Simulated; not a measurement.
# Sn4Zr2, revPBE: a self-consistent calculation at fixed positions

Program: an electronic-structure code (development build), plane waves with its own PAW datasets. The cell is a known structure type with other elements put in, at an estimated volume, with no exact symmetry. It was generated, and needn't be a real material.

## Input

Lengths are in Å, energies in eV and positions fractional. Keys for the starting density, mixing and convergence are left out.

```yaml
crystal:
  lattice:
    - [4.19341663, 0.07390403, -0.10925247]
    - [1.9506764, -8.08097122, -0.10961658]
    - [0.1084255, -0.02761837, -4.04611732]
  atoms:
    - { symbol: Sn, position: [0.756235, 0.503537, 0.805554] }
    - { symbol: Sn, position: [0.264756, 0.490606, 0.309073] }
    - { symbol: Zr, position: [0.08512, 0.806848, 0.708869] }
    - { symbol: Zr, position: [0.905889, 0.241962, 0.271232] }
    - { symbol: Sn, position: [0.461873, 0.140388, 0.732165] }
    - { symbol: Sn, position: [0.590366, 0.89925, 0.290252] }
kpoints:
  mp_grid: { grid: [5, 3, 5], shift: [0.0, 0.5, 0.0] }
magnetization:
  spin_polarized: false
scf:
  occupations: { method: gaussian, width: 0.0316 }
  lower_state_search: "off"
hamiltonian:
  pseudopotentials: { kind: paw }
  xc: revpbe
basis:
  ecutwfc: 420
```

## Result

- Free energy: -32499.3743 eV per cell, -5416.5624 eV per atom (its zero depends on the PAW datasets)
- Energy extrapolated to zero smearing: -32499.3737 eV per cell
- Valence electrons: 80
- k-points at the start of the run: 38
- Spin: not polarised

Electrons near each atom are the smooth valence density's integral over a sphere (radii in Å: Sn 1.40, Zr 1.40). The spheres may overlap, only waves up to 11 Å⁻¹ are summed, and the values aren't ionic charges.

| Atom | Electrons |
|---|---|
| Sn 1 | 12.43 |
| Sn 2 | 12.45 |
| Zr 3 | 10.00 |
| Zr 4 | 10.14 |
| Sn 5 | 12.45 |
| Sn 6 | 12.48 |

Long-wave Fourier components of the smooth valence density, as its integral over the cell times exp(-iG·r), in electrons:

| h k l | d, Å | Re | Im |
|---|---|---|---|
| 0 1 0 | 8.113 | -2.86 | -3.44 |
| 1 0 0 | 4.090 | -5.53 | 3.54 |
| 0 2 0 | 4.057 | 7.35 | 4.86 |
| 0 0 1 | 4.042 | -6.99 | 0.06 |
| 1 1 0 | 4.019 | -7.63 | 3.99 |
| 0 1 1 | 3.639 | -4.74 | -0.51 |
| 0 1 -1 | 3.596 | -1.49 | -1.68 |
| 1 -1 0 | 3.370 | -10.6 | -0.64 |
| 1 2 0 | 3.254 | -13.2 | 5.10 |
| 1 0 1 | 2.947 | -1.92 | 4.92 |
| 1 1 1 | 2.931 | 2.45 | -4.86 |
| 0 2 1 | 2.885 | 13.4 | -4.58 |
| 0 2 -1 | 2.842 | -10.8 | -0.06 |
| 1 0 -1 | 2.808 | 3.97 | 5.06 |

This state isn't known to be the ground state.
